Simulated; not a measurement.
# Rb2I6Pt, r2SCAN: a self-consistent calculation at fixed positions

Program: an electronic-structure code (development build), plane waves with its own PAW datasets. The cell matches entry 7222602 of the Crystallography Open Database, at 1.033 times its volume per atom.

## Input

Lengths are in Å, energies in eV and positions fractional. Keys for the starting density, mixing and convergence are left out.

```yaml
crystal:
  lattice:
    - [0.0, 5.669462, 5.669462]
    - [5.669462, 0.0, 5.669462]
    - [5.669462, 5.669462, 0.0]
  atoms:
    - { symbol: Rb, position: [0.25, 0.25, 0.25] }
    - { symbol: Rb, position: [0.75, 0.75, 0.75] }
    - { symbol: I, position: [0.2392, 0.2392, 0.7608] }
    - { symbol: I, position: [0.7608, 0.7608, 0.2392] }
    - { symbol: I, position: [0.7608, 0.2392, 0.2392] }
    - { symbol: I, position: [0.2392, 0.7608, 0.7608] }
    - { symbol: I, position: [0.2392, 0.7608, 0.2392] }
    - { symbol: I, position: [0.7608, 0.2392, 0.7608] }
    - { symbol: Pt, position: [0.0, 0.0, 0.0] }
kpoints:
  mp_grid: { grid: [3, 3, 3], shift: [0.0, 0.0, 0.0] }
magnetization:
  spin_polarized: false
scf:
  occupations: { method: gaussian, width: 0.1838 }
  lower_state_search: "off"
hamiltonian:
  pseudopotentials: { kind: paw }
  xc: r2scan
basis:
  ecutwfc: 500
```

## Result

- Free energy: -64269.1825 eV per cell, -7141.0203 eV per atom (its zero depends on the PAW datasets)
- Energy extrapolated to zero smearing: -64269.1823 eV per cell
- Valence electrons: 138
- k-points at the start of the run: 4
- Spin: not polarised

Electrons near each atom are the smooth valence density's integral over a sphere (radii in Å: Rb 1.40, I 1.40, Pt 1.40). The spheres may overlap, only waves up to 11 Å⁻¹ are summed, and the values aren't ionic charges.

| Atom | Electrons |
|---|---|
| Rb 1 | 7.45 |
| Rb 2 | 7.45 |
| I 3 | 15.10 |
| I 4 | 15.10 |
| I 5 | 15.10 |
| I 6 | 15.10 |
| I 7 | 15.10 |
| I 8 | 15.10 |
| Pt 9 | 16.90 |

Long-wave Fourier components of the smooth valence density, as its integral over the cell times exp(-iG·r), in electrons:

| h k l | d, Å | Re | Im |
|---|---|---|---|
| 0 0 1 | 6.546 | 22.1 | 0.00 |
| 0 1 0 | 6.546 | 22.1 | 0.00 |
| 1 0 0 | 6.546 | 22.1 | 0.00 |
| 1 1 1 | 6.546 | 22.1 | 0.00 |
| 0 1 1 | 5.670 | 30.6 | 0.00 |
| 1 0 1 | 5.670 | 30.6 | 0.00 |
| 1 1 0 | 5.670 | 30.6 | 0.00 |
| 0 1 -1 | 4.009 | -0.26 | 0.00 |
| 1 0 -1 | 4.009 | -0.26 | 0.00 |
| 1 1 2 | 4.009 | -0.26 | 0.00 |
| 1 2 1 | 4.009 | -0.26 | 0.00 |
| 1 -1 0 | 4.009 | -0.26 | 0.00 |
| 2 1 1 | 4.009 | -0.26 | 0.00 |
| 0 1 2 | 3.419 | 10.6 | 0.00 |

This state isn't known to be the ground state.
